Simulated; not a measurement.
# Pd12Hf4, a composed functional: a self-consistent calculation at fixed positions

Program: an electronic-structure code (development build), plane waves with its own PAW datasets. The cell is disordered. It was generated, and needn't be a real material.

## Input

Lengths are in Å, energies in eV and positions fractional. Keys for the starting density, mixing and convergence are left out.

```yaml
crystal:
  lattice:
    - [7.086177, 0.462702, -0.966018]
    - [0.386019, 6.69645, -1.189443]
    - [-0.219043, 0.131889, 5.925433]
  atoms:
    - { symbol: Pd, position: [0.272314, 0.379672, 0.883514] }
    - { symbol: Pd, position: [0.927434, 0.427553, 0.477692] }
    - { symbol: Pd, position: [0.726277, 0.727442, 0.187881] }
    - { symbol: Pd, position: [0.93715, 0.29969, 0.855643] }
    - { symbol: Pd, position: [0.224773, 0.012939, 0.616293] }
    - { symbol: Pd, position: [0.440932, 0.763905, 0.391392] }
    - { symbol: Pd, position: [0.855909, 0.681041, 0.814671] }
    - { symbol: Pd, position: [0.527742, 0.597444, 0.831313] }
    - { symbol: Pd, position: [0.551649, 0.268078, 0.589149] }
    - { symbol: Pd, position: [0.220106, 0.600714, 0.570935] }
    - { symbol: Pd, position: [0.367833, 0.103475, 0.23118] }
    - { symbol: Pd, position: [0.059033, 0.559885, 0.165032] }
    - { symbol: Hf, position: [0.575011, 0.989067, 0.877393] }
    - { symbol: Hf, position: [0.024805, 0.958928, 0.137504] }
    - { symbol: Hf, position: [0.605308, 0.36688, 0.17994] }
    - { symbol: Hf, position: [0.848385, 0.977356, 0.555613] }
kpoints:
  mp_grid: { grid: [3, 3, 3], shift: [0.5, 0.5, 0.0] }
magnetization:
  spin_polarized: false
scf:
  occupations: { method: fermi_dirac }
  lower_state_search: "off"
hamiltonian:
  pseudopotentials: { kind: paw }
  xc:
    exchange: { pbe: { weight: 1.0, kappa: 0.899, mu: 0.1533 } }
    correlation: pbesol
basis:
  ecutwfc: 420
```

## Result

- Free energy: -145748.3659 eV per cell, -9109.2729 eV per atom (its zero depends on the PAW datasets)
- Energy extrapolated to zero smearing: -145748.1751 eV per cell
- Valence electrons: 320
- k-points at the start of the run: 14
- Spin: not polarised

Electrons near each atom are the smooth valence density's integral over a sphere (radii in Å: Pd 1.40, Hf 1.40). The spheres may overlap, only waves up to 11 Å⁻¹ are summed, and the values aren't ionic charges.

| Atom | Electrons |
|---|---|
| Pd 1 | 17.51 |
| Pd 2 | 17.48 |
| Pd 3 | 17.77 |
| Pd 4 | 17.52 |
| Pd 5 | 17.38 |
| Pd 6 | 17.42 |
| Pd 7 | 17.71 |
| Pd 8 | 17.69 |
| Pd 9 | 17.52 |
| Pd 10 | 17.53 |
| Pd 11 | 17.43 |
| Pd 12 | 17.66 |
| Hf 13 | 24.09 |
| Hf 14 | 23.86 |
| Hf 15 | 24.00 |
| Hf 16 | 24.04 |

Long-wave Fourier components of the smooth valence density, as its integral over the cell times exp(-iG·r), in electrons:

| h k l | d, Å | Re | Im |
|---|---|---|---|
| 1 0 0 | 7.012 | -4.56 | 19.1 |
| 0 1 0 | 6.682 | 0.16 | 4.45 |
| 0 0 1 | 5.792 | 3.49 | 6.76 |
| 1 1 0 | 5.156 | -9.98 | 13.3 |
| 1 0 -1 | 4.839 | -3.46 | 14.6 |
| 0 1 -1 | 4.699 | -18.1 | -3.37 |
| 1 -1 0 | 4.571 | 6.44 | -9.90 |
| 1 1 -1 | 4.340 | -15.9 | 12.5 |
| 1 0 1 | 4.167 | -7.01 | 8.81 |
| 0 1 1 | 4.113 | -1.05 | -4.45 |
| 1 -1 -1 | 3.600 | 59.3 | -3.93 |
| 1 -1 1 | 3.576 | -13.7 | -10.4 |
| 2 0 0 | 3.506 | 32.7 | 2.09 |
| 1 1 1 | 3.497 | -30.5 | -10.4 |

This state isn't known to be the ground state.
